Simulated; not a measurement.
# CH3Cl, ωPBEh: a self-consistent calculation at fixed positions

Program: an electronic-structure code (development build), plane waves with its own PAW datasets. The system is an isolated atom, molecule or cluster in a periodic box.

## Input

Lengths are in Å, energies in eV and positions fractional. Keys for the starting density, mixing and convergence are left out.

```yaml
crystal:
  lattice:
    - [12.021787, 0.0, 0.0]
    - [0.0, 11.954385, 0.0]
    - [0.0, 0.0, 11.984159]
  atoms:
    - { symbol: C, position: [0.494867682, 0.499346133, 0.502390222] }
    - { symbol: H, position: [0.532190361, 0.418124307, 0.520675407] }
    - { symbol: Cl, position: [0.58421997, 0.581875693, 0.417085499] }
    - { symbol: H, position: [0.485837665, 0.540928356, 0.582914501] }
    - { symbol: H, position: [0.41578003, 0.480138786, 0.456400851] }
kpoints:
  mp_grid: { grid: [1, 1, 1], shift: [0, 0, 0] }
magnetization:
  spin_polarized: false
scf:
  occupations: { method: fermi_dirac }
hamiltonian:
  pseudopotentials: { kind: paw }
  xc: wpbeh
basis:
  ecutwfc: 420
```

## Result

- Free energy: -1380.8925 eV per cell, -276.1785 eV per atom (its zero depends on the PAW datasets)
- Valence electrons: 14
- k-points at the start of the run: 1
- Spin: not polarised

Electrons near each atom are the smooth valence density's integral over a sphere (radii in Å: C 1.06, H 0.66, Cl 1.28). The spheres may overlap, only waves up to 11 Å⁻¹ are summed, and the values aren't ionic charges.

| Atom | Electrons |
|---|---|
| C 1 | 4.44 |
| H 2 | 0.88 |
| Cl 3 | 6.35 |
| H 4 | 0.88 |
| H 5 | 0.84 |

Long-wave Fourier components of the smooth valence density, as its integral over the cell times exp(-iG·r), in electrons:

| h k l | d, Å | Re | Im |
|---|---|---|---|
| 1 0 0 | 12.022 | -12.4 | 2.97 |
| 0 0 1 | 11.984 | -12.4 | -3.02 |
| 0 1 0 | 11.954 | -12.4 | 3.02 |
| 1 0 1 | 8.487 | 12.5 | 0.00 |
| 1 0 -1 | 8.487 | 9.47 | -4.84 |
| 1 1 0 | 8.477 | 9.47 | -4.86 |
| 1 -1 0 | 8.477 | 12.6 | 0.07 |
| 0 1 1 | 8.463 | 12.5 | 0.05 |
| 0 1 -1 | 8.463 | 9.53 | -4.92 |
| 1 1 1 | 6.920 | -11.1 | 2.71 |
| 1 1 -1 | 6.920 | -6.03 | 5.11 |
| 1 -1 1 | 6.920 | -11.2 | -2.80 |
| 1 -1 -1 | 6.920 | -11.1 | 2.71 |
| 2 0 0 | 6.011 | 8.44 | -4.39 |

This state isn't known to be the ground state.
